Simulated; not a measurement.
# Zn4S4N3Ca3B, a composed functional: a self-consistent calculation at fixed positions

Program: an electronic-structure code (development build), plane waves with its own PAW datasets. The cell is a stack of two films. It was generated, and needn't be a real material.

## Input

Lengths are in Å, energies in eV and positions fractional. Keys for the starting density, mixing and convergence are left out.

```yaml
crystal:
  lattice:
    - [3.73907, 0.001971, -0.047643]
    - [0.003867, 7.365595, 0.120518]
    - [-0.134252, 0.173085, 10.748576]
  atoms:
    - { symbol: Zn, position: [0.940287, 0.411256, 0.097164] }
    - { symbol: Zn, position: [0.432976, 0.405948, 0.383376] }
    - { symbol: Zn, position: [0.434157, 0.906735, 0.193821] }
    - { symbol: Zn, position: [0.952493, 0.908618, 0.479716] }
    - { symbol: S, position: [0.94996, 0.782802, 0.094923] }
    - { symbol: S, position: [0.43862, 0.781231, 0.381906] }
    - { symbol: S, position: [0.442251, 0.282226, 0.19476] }
    - { symbol: S, position: [0.944666, 0.286132, 0.475493] }
    - { symbol: "N", position: [0.73279, 0.948388, 0.861283] }
    - { symbol: "N", position: [0.729962, 0.278851, 0.862569] }
    - { symbol: Ca, position: [0.235659, 0.893375, 0.676709] }
    - { symbol: Ca, position: [0.228459, 0.33844, 0.672669] }
    - { symbol: "N", position: [0.239865, 0.614846, 0.676814] }
    - { symbol: Ca, position: [0.739515, 0.619293, 0.860609] }
    - { symbol: B, position: [0.733546, 0.117879, 0.864232] }
kpoints:
  mp_grid: { grid: [5, 3, 2], shift: [0.0, 0.0, 0.0] }
magnetization:
  spin_polarized: false
scf:
  occupations: { method: fermi_dirac, width: 0.1058 }
  lower_state_search: "off"
hamiltonian:
  pseudopotentials: { kind: paw }
  xc: { exchange: r2scan, correlation: pbe }
basis:
  ecutwfc: 500
```

## Result

- Free energy: -23705.5282 eV per cell, -1580.3685 eV per atom (its zero depends on the PAW datasets)
- Energy extrapolated to zero smearing: -23705.4483 eV per cell
- Valence electrons: 120
- k-points at the start of the run: 16
- Spin: not polarised

Electrons near each atom are the smooth valence density's integral over a sphere (radii in Å: Zn 1.40, S 1.32, N 1.02, Ca 1.40, B 1.15). The spheres may overlap, only waves up to 11 Å⁻¹ are summed, and the values aren't ionic charges.

| Atom | Electrons |
|---|---|
| Zn 1 | 11.09 |
| Zn 2 | 11.40 |
| Zn 3 | 11.35 |
| Zn 4 | 11.26 |
| S 5 | 5.33 |
| S 6 | 5.42 |
| S 7 | 5.43 |
| S 8 | 5.51 |
| N 9 | 5.14 |
| N 10 | 5.24 |
| Ca 11 | 8.83 |
| Ca 12 | 8.87 |
| N 13 | 4.78 |
| Ca 14 | 8.44 |
| B 15 | 5.35 |

Long-wave Fourier components of the smooth valence density, as its integral over the cell times exp(-iG·r), in electrons:

| h k l | d, Å | Re | Im |
|---|---|---|---|
| 0 0 1 | 10.742 | -6.21 | -1.82 |
| 0 1 0 | 7.363 | -2.45 | 2.49 |
| 0 1 1 | 6.167 | -7.50 | -0.62 |
| 0 1 -1 | 5.983 | -3.00 | 0.01 |
| 0 0 2 | 5.371 | -5.57 | -2.32 |
| 0 1 2 | 4.408 | 0.78 | -3.78 |
| 0 1 -2 | 4.274 | -2.33 | 0.54 |
| 1 0 0 | 3.738 | 1.03 | -2.58 |
| 0 2 0 | 3.681 | 0.92 | 43.6 |
| 0 0 3 | 3.581 | -15.5 | -15.4 |
| 1 0 -1 | 3.558 | 2.55 | 9.12 |
| 0 2 1 | 3.518 | 18.6 | -13.6 |
| 1 0 1 | 3.503 | -1.62 | 30.0 |
| 0 2 -1 | 3.448 | -17.8 | -9.82 |

This state isn't known to be the ground state.
